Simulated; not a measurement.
# Th2Br8, HSE06: a self-consistent calculation at fixed positions

Program: an electronic-structure code (development build), plane waves with its own PAW datasets. The cell matches entry 1536154 of the Crystallography Open Database, at 1.050 times its volume per atom.

## Input

Lengths are in Å, energies in eV and positions fractional. Keys for the starting density, mixing and convergence are left out.

```yaml
crystal:
  lattice:
    - [-4.545668, 4.545668, 4.029865]
    - [4.545668, -4.545668, 4.029865]
    - [4.545668, 4.545668, -4.029865]
  atoms:
    - { symbol: Th, position: [0.0, 0.0, 0.0] }
    - { symbol: Th, position: [0.75, 0.25, 0.5] }
    - { symbol: Br, position: [0.195, 0.917, 0.278] }
    - { symbol: Br, position: [0.667, 0.889, 0.222] }
    - { symbol: Br, position: [0.639, 0.917, 0.722] }
    - { symbol: Br, position: [0.667, 0.445, 0.778] }
    - { symbol: Br, position: [0.555, 0.333, 0.222] }
    - { symbol: Br, position: [0.083, 0.805, 0.722] }
    - { symbol: Br, position: [0.111, 0.333, 0.778] }
    - { symbol: Br, position: [0.083, 0.361, 0.278] }
kpoints:
  mp_grid: { grid: [2, 2, 2], shift: [0, 0, 0] }
magnetization:
  spin_polarized: false
scf:
  occupations: { method: fermi_dirac }
hamiltonian:
  pseudopotentials: { kind: paw }
  xc: hse06
basis:
  ecutwfc: 420
```

## Result

The hybrid ran on the mesh above. Its free energy and density were then corrected to a 3×3×3 mesh, by adding the change that a PBE run showed between the two meshes.

- Free energy: -48768.3810 eV per cell, -4876.8381 eV per atom (its zero depends on the PAW datasets)
- Valence electrons: 80
- k-points at the start of the run: 4
- Spin: not polarised

Electrons near each atom are the smooth valence density's integral over a sphere (radii in Å: Th 1.40, Br 1.40). The spheres may overlap, only waves up to 11 Å⁻¹ are summed, and the values aren't ionic charges.

| Atom | Electrons |
|---|---|
| Th 1 | 8.64 |
| Th 2 | 8.64 |
| Br 3 | 6.22 |
| Br 4 | 6.22 |
| Br 5 | 6.22 |
| Br 6 | 6.22 |
| Br 7 | 6.22 |
| Br 8 | 6.22 |
| Br 9 | 6.22 |
| Br 10 | 6.22 |

Long-wave Fourier components of the smooth valence density, as its integral over the cell times exp(-iG·r), in electrons:

| h k l | d, Å | Re | Im |
|---|---|---|---|
| 0 1 0 | 6.031 | 10.0 | -10.0 |
| 0 1 -1 | 6.031 | 10.0 | 10.0 |
| 1 0 0 | 6.031 | 10.0 | 10.0 |
| 1 0 -1 | 6.031 | 10.0 | -10.0 |
| 1 -1 1 | 4.546 | 14.5 | 0.00 |
| 1 -1 -1 | 4.546 | 14.5 | 0.00 |
| 0 1 1 | 3.630 | 0.73 | 0.73 |
| 0 1 -2 | 3.630 | 0.73 | -0.73 |
| 1 0 1 | 3.630 | 0.73 | -0.73 |
| 1 0 -2 | 3.630 | 0.73 | 0.73 |
| 1 -2 0 | 3.630 | 0.73 | -0.73 |
| 1 -2 1 | 3.630 | 0.73 | 0.73 |
| 2 -1 0 | 3.630 | 0.73 | -0.73 |
| 2 -1 -1 | 3.630 | 0.73 | 0.73 |

This state isn't known to be the ground state.
